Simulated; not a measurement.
# AuBeSe2, PBE0: a self-consistent calculation at fixed positions

Program: an electronic-structure code (development build), plane waves with its own PAW datasets. The cell is a known structure type with other elements put in, at an estimated volume. It was generated, and needn't be a real material.

## Input

Lengths are in Å, energies in eV and positions fractional. Keys for the starting density, mixing and convergence are left out.

```yaml
crystal:
  lattice:
    - [1.802443, 3.121923, 0.0]
    - [-1.802443, 3.121923, 0.0]
    - [-1.802443, 1.040637, 7.406181]
  atoms:
    - { symbol: Au, position: [0.8327, 0.3346, 0.4982] }
    - { symbol: Be, position: [0.3333, 0.3334, 0.9999] }
    - { symbol: Se, position: [0.9403, 0.1194, 0.821] }
    - { symbol: Se, position: [0.7253, 0.5494, 0.176] }
kpoints:
  mp_grid: { grid: [4, 4, 1], shift: [0, 0, 0] }
magnetization:
  spin_polarized: false
scf:
  occupations: { method: fermi_dirac }
hamiltonian:
  pseudopotentials: { kind: paw }
  xc: pbe0
basis:
  ecutwfc: 420
```

## Result

The hybrid ran on the mesh above. Its free energy and density were then corrected to a 6×6×3 mesh, by adding the change that a PBE run showed between the two meshes.

- Free energy: -24183.6896 eV per cell, -6045.9224 eV per atom (its zero depends on the PAW datasets)
- Valence electrons: 53
- k-points at the start of the run: 7
- Spin: not polarised

Electrons near each atom are the smooth valence density's integral over a sphere (radii in Å: Au 1.40, Be 1.31, Se 1.40). The spheres may overlap, only waves up to 11 Å⁻¹ are summed, and the values aren't ionic charges.

| Atom | Electrons |
|---|---|
| Au 1 | 17.89 |
| Be 2 | 1.74 |
| Se 3 | 15.08 |
| Se 4 | 15.09 |

Long-wave Fourier components of the smooth valence density, as its integral over the cell times exp(-iG·r), in electrons:

| h k l | d, Å | Re | Im |
|---|---|---|---|
| 0 0 1 | 7.406 | -2.78 | -0.07 |
| 0 0 2 | 3.703 | -0.44 | 0.03 |
| 1 1 0 | 3.092 | 14.3 | -24.9 |
| 1 0 0 | 3.092 | 14.3 | 24.9 |
| 0 1 1 | 3.092 | 14.3 | 24.9 |
| 0 1 0 | 3.006 | -8.58 | -14.6 |
| 1 1 1 | 3.006 | -8.57 | 14.6 |
| 1 0 -1 | 3.006 | -8.57 | -14.6 |
| 1 1 -1 | 2.721 | 3.62 | -6.41 |
| 1 0 1 | 2.721 | 3.62 | 6.41 |
| 0 1 2 | 2.721 | 3.62 | 6.41 |
| 0 1 -1 | 2.554 | -4.62 | -7.78 |
| 1 1 2 | 2.554 | -4.61 | 7.78 |
| 1 0 -2 | 2.554 | -4.61 | -7.78 |

This state isn't known to be the ground state.
